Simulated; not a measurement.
# Eu4As4Zn2, r2SCAN +U: a self-consistent calculation at fixed positions

Program: an electronic-structure code (development build), plane waves with its own PAW datasets. The cell is a known structure type with other elements put in, at an estimated volume. It was generated, and needn't be a real material.

## Input

Lengths are in Å, energies in eV and positions fractional. Keys for the starting density, mixing and convergence are left out.

```yaml
crystal:
  lattice:
    - [0.0, 0.0, 6.37646736]
    - [6.53097957, -3.35249545, 3.18823368]
    - [6.53097957, 3.35249545, -3.18823368]
  atoms:
    - { symbol: Eu, position: [0.30525, 0.05533, 0.66583] }
    - { symbol: Eu, position: [0.69475, 0.94467, 0.33417] }
    - { symbol: Eu, position: [0.19475, 0.66583, 0.05533] }
    - { symbol: Eu, position: [0.80525, 0.33417, 0.94467] }
    - { symbol: As, position: [0.2974, 0.81087, 0.40567] }
    - { symbol: As, position: [0.7026, 0.18913, 0.59433] }
    - { symbol: As, position: [0.2026, 0.40567, 0.81087] }
    - { symbol: As, position: [0.7974, 0.59433, 0.18913] }
    - { symbol: Zn, position: [0.25, 0.5, 0.5] }
    - { symbol: Zn, position: [0.75, 0.5, 0.5] }
kpoints:
  mp_grid: { grid: [4, 3, 3], shift: [0.0, 0.5, 0.5] }
magnetization:
  spin_polarized: true
scf:
  occupations: { method: cold, width: 0.0198 }
hamiltonian:
  pseudopotentials: { kind: paw }
  xc: r2scan
  hubbard:
    projectors: all-electron-ortho-atomic
    sites: [{ species: Eu, l: f, u_eff: 4.1 }]
basis:
  ecutwfc: 500
```

## Result

- Free energy: -61241.0181 eV per cell, -6124.1018 eV per atom (its zero depends on the PAW datasets)
- Energy extrapolated to zero smearing: -61241.0181 eV per cell
- Valence electrons: 152
- k-points at the start of the run: 14
- Spin: collinear
- Total spin moment of the cell: about 28.0 μB

Electrons near each atom are the smooth valence density's integral over a sphere (radii in Å: Eu 1.40, As 1.40, Zn 1.40). The spheres may overlap, only waves up to 11 Å⁻¹ are summed, and the values aren't ionic charges. The spin moments are the program's own, from other spheres that don't overlap.

| Atom | Electrons | Spin moment, μB |
|---|---|---|
| Eu 1 | 14.80 | 6.95 |
| Eu 2 | 14.80 | 6.95 |
| Eu 3 | 14.80 | 6.95 |
| Eu 4 | 14.80 | 6.95 |
| As 5 | 14.15 | -0.06 |
| As 6 | 14.15 | -0.06 |
| As 7 | 14.15 | -0.06 |
| As 8 | 14.15 | -0.06 |
| Zn 9 | 11.40 | -0.01 |
| Zn 10 | 11.40 | -0.01 |

Long-wave Fourier components of the smooth valence density, as its integral over the cell times exp(-iG·r), in electrons:

| h k l | d, Å | Re | Im |
|---|---|---|---|
| 0 1 1 | 6.531 | 22.9 | 0.00 |
| 0 0 1 | 5.965 | -21.4 | 0.00 |
| 0 1 0 | 5.965 | -21.4 | 0.00 |
| 1 1 1 | 3.772 | -0.57 | 0.00 |
| 1 -1 -1 | 3.772 | 0.57 | 0.00 |
| 1 0 -2 | 3.772 | -0.57 | 0.00 |
| 1 2 0 | 3.772 | 0.57 | 0.00 |
| 0 1 2 | 3.652 | -25.7 | 0.00 |
| 0 2 1 | 3.652 | -25.7 | 0.00 |
| 0 1 -1 | 3.353 | -51.2 | 0.00 |
| 0 2 2 | 3.265 | -60.7 | 0.00 |
| 2 1 -1 | 3.188 | 66.1 | 0.00 |
| 0 0 2 | 2.982 | 15.2 | 0.00 |
| 0 2 0 | 2.982 | 15.2 | 0.00 |

This state isn't known to be the ground state.
